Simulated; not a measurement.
# CoFe, PBEsol: a self-consistent calculation at fixed positions

Program: an electronic-structure code (development build), plane waves with its own PAW datasets. The cell is a known structure type with other elements put in, at an estimated volume, with no exact symmetry. It was generated, and needn't be a real material.

## Input

Lengths are in Å, energies in eV and positions fractional. Keys for the starting density, mixing and convergence are left out.

```yaml
crystal:
  lattice:
    - [3.60364996, 1.81703043, 1.76034688]
    - [1.8562019, 3.49999586, 1.70338795]
    - [1.79732039, 1.78582651, 3.41461906]
  atoms:
    - { symbol: Co, position: [0.045687674, 0.980108478, 0.992729311], spin: 2.21, spin_axis: [-0.53061, -0.4457, 0.72097] }
    - { symbol: Fe, position: [0.520945694, 0.514847337, 0.465778471], spin: 2.95, spin_axis: [0.477, 0.5461, 0.68865] }
kpoints:
  mp_grid: { grid: [8, 9, 9], shift: [0.5, 0.0, 0.0] }
magnetization:
  noncollinear: true
  spin_orbit: false
scf:
  occupations: { method: fermi_dirac }
hamiltonian:
  pseudopotentials: { kind: paw }
  xc: pbesol
basis:
  ecutwfc: 420
```

## Result

The moments were held by a constraint that the input above leaves out: spin_locking {"lock_directions": true}.

- Free energy: -9541.5931 eV per cell, -4770.7965 eV per atom (its zero depends on the PAW datasets)
- Energy extrapolated to zero smearing: -9541.5276 eV per cell
- Valence electrons: 33
- k-points at the start of the run: 324
- Spin: spinor wavefunctions
- Total spin moment of the cell: about (0.7, 0.8, 1.0) μB

Electrons near each atom are the smooth valence density's integral over a sphere (radii in Å: Co 1.39, Fe 1.40). The spheres may overlap, only waves up to 11 Å⁻¹ are summed, and the values aren't ionic charges. The spin moments are the program's own, under a smooth weight round each atom that overlaps its neighbours', so an atom can show some of a neighbour's spin and they needn't add up to the total.

| Atom | Electrons | Spin moment (x, y, z), μB |
|---|---|---|
| Co 1 | 17.28 | 0.00, 0.00, 0.03 |
| Fe 2 | 16.32 | 0.66, 0.75, 0.95 |

Long-wave Fourier components of the smooth valence density, as its integral over the cell times exp(-iG·r), in electrons:

| h k l | d, Å | Re | Im |
|---|---|---|---|
| 1 1 1 | 4.080 | 1.02 | -1.54 |
| 1 0 0 | 2.102 | 0.86 | -1.67 |
| 0 1 0 | 2.061 | 1.15 | 2.01 |
| 0 0 1 | 2.061 | 1.37 | -1.40 |
| 2 2 2 | 2.040 | 17.9 | -2.40 |
| 1 1 0 | 2.028 | 17.7 | -3.43 |
| 1 0 1 | 1.984 | 17.4 | -1.57 |
| 0 1 1 | 1.961 | 17.3 | 2.57 |
| 2 1 1 | 1.788 | 15.2 | -4.40 |
| 1 2 1 | 1.723 | 15.3 | -0.66 |
| 1 1 2 | 1.695 | 14.9 | 0.84 |
| 2 2 1 | 1.642 | 1.03 | -0.61 |
| 2 1 2 | 1.595 | 0.69 | -3.12 |
| 1 2 2 | 1.554 | 1.17 | -0.30 |
